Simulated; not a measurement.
# P2S2Cu2F2, a composed functional: a self-consistent calculation at fixed positions

Program: an electronic-structure code (development build), plane waves with its own PAW datasets. The cell is a known structure type with other elements put in, then strained and with its atoms displaced. It was generated, and needn't be a real material.

## Input

Lengths are in Å, energies in eV and positions fractional. Keys for the starting density, mixing and convergence are left out.

```yaml
crystal:
  lattice:
    - [3.569456, 0.002861, -0.007982]
    - [0.002861, 3.565856, -0.017146]
    - [-0.017471, -0.037529, 7.769939]
  atoms:
    - { symbol: P, position: [0.278803, 0.316513, 0.202126] }
    - { symbol: P, position: [0.725353, 0.723126, 0.821492] }
    - { symbol: S, position: [0.1887, 0.250058, 0.671356] }
    - { symbol: S, position: [0.694816, 0.694505, 0.363154] }
    - { symbol: Cu, position: [0.182928, 0.789368, 0.980764] }
    - { symbol: Cu, position: [0.750781, 0.191676, 0.023538] }
    - { symbol: F, position: [0.21252, 0.730084, 0.49941] }
    - { symbol: F, position: [0.817182, 0.244346, 0.502208] }
kpoints:
  mp_grid: { grid: [5, 5, 3], shift: [0.0, 0.5, 0.5] }
magnetization:
  spin_polarized: false
scf:
  occupations: { method: fermi_dirac }
  lower_state_search: "off"
hamiltonian:
  pseudopotentials: { kind: paw }
  xc: { exchange: { rpw86: 0.1, b88: 0.9 }, correlation: lyp }
basis:
  ecutwfc: 420
```

## Result

- Free energy: -18221.1449 eV per cell, -2277.6431 eV per atom (its zero depends on the PAW datasets)
- Energy extrapolated to zero smearing: -18221.0730 eV per cell
- Valence electrons: 74
- k-points at the start of the run: 38
- Spin: not polarised

Electrons near each atom are the smooth valence density's integral over a sphere (radii in Å: P 1.39, S 1.32, Cu 1.40, F 0.96). The spheres may overlap, only waves up to 11 Å⁻¹ are summed, and the values aren't ionic charges.

| Atom | Electrons |
|---|---|
| P 1 | 4.62 |
| P 2 | 4.84 |
| S 3 | 5.20 |
| S 4 | 5.22 |
| Cu 5 | 19.29 |
| Cu 6 | 19.19 |
| F 7 | 6.72 |
| F 8 | 6.74 |

Long-wave Fourier components of the smooth valence density, as its integral over the cell times exp(-iG·r), in electrons:

| h k l | d, Å | Re | Im |
|---|---|---|---|
| 0 0 1 | 7.770 | 19.7 | 0.00 |
| 0 0 2 | 3.885 | 36.3 | 0.14 |
| 1 0 0 | 3.569 | 9.48 | 1.05 |
| 0 1 0 | 3.566 | 6.47 | 0.55 |
| 0 1 -1 | 3.253 | 12.5 | -0.35 |
| 1 0 -1 | 3.249 | -1.85 | -1.05 |
| 1 0 1 | 3.238 | 6.95 | 3.92 |
| 0 1 1 | 3.229 | 6.85 | 1.39 |
| 0 1 -2 | 2.640 | 20.4 | 2.77 |
| 1 0 -2 | 2.634 | 6.53 | 1.49 |
| 1 0 2 | 2.623 | 10.8 | 1.74 |
| 0 1 2 | 2.614 | -3.88 | 0.49 |
| 0 0 3 | 2.590 | 16.3 | -1.49 |
| 1 1 0 | 2.525 | 29.7 | 5.50 |

This state isn't known to be the ground state.
